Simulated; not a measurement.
# Sb2Cd2Br2S4, r2SCAN: a self-consistent calculation at fixed positions

Program: an electronic-structure code (development build), plane waves with its own PAW datasets. The cell is a known structure type with other elements put in, at an estimated volume, with no exact symmetry. It was generated, and needn't be a real material.

## Input

Lengths are in Å, energies in eV and positions fractional. Keys for the starting density, mixing and convergence are left out.

```yaml
crystal:
  lattice:
    - [0.00228166, 3.98209256, 0.0165254]
    - [6.53818777, -1.98729101, -0.01221281]
    - [0.19508167, -0.0404979, -9.75799242]
  atoms:
    - { symbol: Sb, position: [0.282302, 0.582964, 0.306226] }
    - { symbol: Sb, position: [0.69723, 0.426072, 0.68813] }
    - { symbol: Cd, position: [0.979789, 0.998674, 0.999634] }
    - { symbol: Cd, position: [0.010923, 0.000387, 0.501932] }
    - { symbol: Br, position: [0.368866, 0.725275, 0.922512] }
    - { symbol: Br, position: [0.619314, 0.274966, 0.072408] }
    - { symbol: S, position: [0.361939, 0.705369, 0.551619] }
    - { symbol: S, position: [0.657364, 0.293221, 0.446598] }
    - { symbol: S, position: [0.90724, 0.825165, 0.256615] }
    - { symbol: S, position: [0.080817, 0.178859, 0.738817] }
kpoints:
  mp_grid: { grid: [5, 3, 2], shift: [0.0, 0.5, 0.0] }
magnetization:
  spin_polarized: false
scf:
  occupations: { method: fermi_dirac, width: 0.015 }
  lower_state_search: "off"
hamiltonian:
  pseudopotentials: { kind: paw }
  xc: r2scan
basis:
  ecutwfc: 500
```

## Result

- Free energy: -38749.8699 eV per cell, -3874.9870 eV per atom (its zero depends on the PAW datasets)
- Energy extrapolated to zero smearing: -38749.8699 eV per cell
- Valence electrons: 108
- k-points at the start of the run: 16
- Spin: not polarised

Electrons near each atom are the smooth valence density's integral over a sphere (radii in Å: Sb 1.40, Cd 1.40, Br 1.40, S 1.32). The spheres may overlap, only waves up to 11 Å⁻¹ are summed, and the values aren't ionic charges.

| Atom | Electrons |
|---|---|
| Sb 1 | 12.87 |
| Sb 2 | 12.87 |
| Cd 3 | 18.54 |
| Cd 4 | 18.58 |
| Br 5 | 6.09 |
| Br 6 | 6.09 |
| S 7 | 5.29 |
| S 8 | 5.28 |
| S 9 | 5.34 |
| S 10 | 5.33 |

Long-wave Fourier components of the smooth valence density, as the integral over the cell of the density times exp(-iG·r), in electrons:

| h k l | d, Å | Re | Im |
|---|---|---|---|
| 0 0 1 | 9.758 | -9.75 | 0.22 |
| 0 1 0 | 6.538 | 13.2 | 0.66 |
| 0 1 1 | 5.484 | 19.8 | 0.17 |
| 0 1 -1 | 5.380 | -2.83 | 0.24 |
| 0 0 2 | 4.879 | 20.6 | -0.92 |
| 0 1 2 | 3.949 | 29.3 | -0.42 |
| 0 1 -2 | 3.872 | 48.5 | -0.94 |
| 1 0 0 | 3.811 | 21.1 | 0.82 |
| 1 -1 0 | 3.808 | 22.8 | 0.77 |
| 1 -1 -1 | 3.564 | -8.86 | 1.00 |
| 1 0 -1 | 3.552 | 10.7 | 3.20 |
| 1 0 1 | 3.547 | -9.64 | 1.54 |
| 1 -1 1 | 3.531 | 10.9 | 4.33 |
| 0 2 0 | 3.269 | 23.5 | -0.37 |

This state isn't known to be the ground state.
